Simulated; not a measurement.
# H8As4Na4, r2SCAN: a self-consistent calculation at fixed positions

Program: an electronic-structure code (development build), plane waves with its own PAW datasets. The cell is a known structure type with other elements put in, then strained and with its atoms displaced. It was generated, and needn't be a real material.

## Input

Lengths are in Å, energies in eV and positions fractional. Keys for the starting density, mixing and convergence are left out.

```yaml
crystal:
  lattice:
    - [-4.849382, 0.048223, 4.392849]
    - [4.886056, 0.007988, 4.433564]
    - [-0.005168, 5.794888, 4.449662]
  atoms:
    - { symbol: H, position: [0.333976, 0.412628, 0.885344] }
    - { symbol: H, position: [0.302005, 0.21903, 0.111612] }
    - { symbol: H, position: [0.585582, 0.666945, 0.114678] }
    - { symbol: H, position: [0.781424, 0.702942, 0.886463] }
    - { symbol: H, position: [0.418133, 0.837225, 0.615105] }
    - { symbol: H, position: [0.451486, 0.033833, 0.38506] }
    - { symbol: H, position: [0.165265, 0.583233, 0.383231] }
    - { symbol: H, position: [0.966719, 0.547257, 0.615638] }
    - { symbol: As, position: [0.242618, 0.23727, 0.998034] }
    - { symbol: As, position: [0.764812, 0.762794, 0.997572] }
    - { symbol: As, position: [0.515351, 0.015945, 0.495962] }
    - { symbol: As, position: [0.986188, 0.484043, 0.499698] }
    - { symbol: Na, position: [0.853935, 0.85645, 0.289303] }
    - { symbol: Na, position: [0.144668, 0.145809, 0.707642] }
    - { symbol: Na, position: [0.894593, 0.395663, 0.211553] }
    - { symbol: Na, position: [0.607474, 0.106899, 0.788163] }
kpoints:
  mp_grid: { grid: [3, 3, 3], shift: [0.0, 0.5, 0.5] }
magnetization:
  spin_polarized: false
scf:
  occupations: { method: fermi_dirac }
  lower_state_search: "off"
hamiltonian:
  pseudopotentials: { kind: paw }
  xc: r2scan
basis:
  ecutwfc: 500
```

## Result

- Free energy: -25504.3018 eV per cell, -1594.0189 eV per atom (its zero depends on the PAW datasets)
- Energy extrapolated to zero smearing: -25504.3018 eV per cell
- Valence electrons: 104
- k-points at the start of the run: 14
- Spin: not polarised

Electrons near each atom are the smooth valence density's integral over a sphere (radii in Å: H 0.66, As 1.40, Na 1.40). The spheres may overlap, only waves up to 11 Å⁻¹ are summed, and the values aren't ionic charges.

| Atom | Electrons |
|---|---|
| H 1 | 1.54 |
| H 2 | 1.54 |
| H 3 | 1.47 |
| H 4 | 1.59 |
| H 5 | 1.43 |
| H 6 | 1.52 |
| H 7 | 1.46 |
| H 8 | 1.41 |
| As 9 | 15.56 |
| As 10 | 15.55 |
| As 11 | 15.54 |
| As 12 | 15.52 |
| Na 13 | 8.44 |
| Na 14 | 8.45 |
| Na 15 | 8.45 |
| Na 16 | 8.46 |

Long-wave Fourier components of the smooth valence density, as its integral over the cell times exp(-iG·r), in electrons:

| h k l | d, Å | Re | Im |
|---|---|---|---|
| 0 0 1 | 5.766 | -0.21 | -0.03 |
| 0 1 1 | 5.716 | 10.5 | 10.9 |
| 1 0 1 | 5.707 | 10.1 | -10.4 |
| 0 1 0 | 5.697 | 10.5 | -11.2 |
| 1 0 0 | 5.634 | 10.2 | 10.9 |
| 1 -1 0 | 4.867 | 0.01 | -0.33 |
| 1 1 1 | 4.413 | -0.11 | 0.77 |
| 1 -1 1 | 3.735 | 43.4 | -0.09 |
| 1 -1 -1 | 3.704 | 43.2 | -1.32 |
| 1 1 2 | 3.526 | -54.7 | -0.61 |
| 1 1 0 | 3.483 | -54.0 | 0.71 |
| 1 0 2 | 3.332 | -11.4 | -11.4 |
| 0 1 2 | 3.323 | -10.9 | 10.8 |
| 0 1 -1 | 3.312 | -11.0 | -9.97 |

This state isn't known to be the ground state.
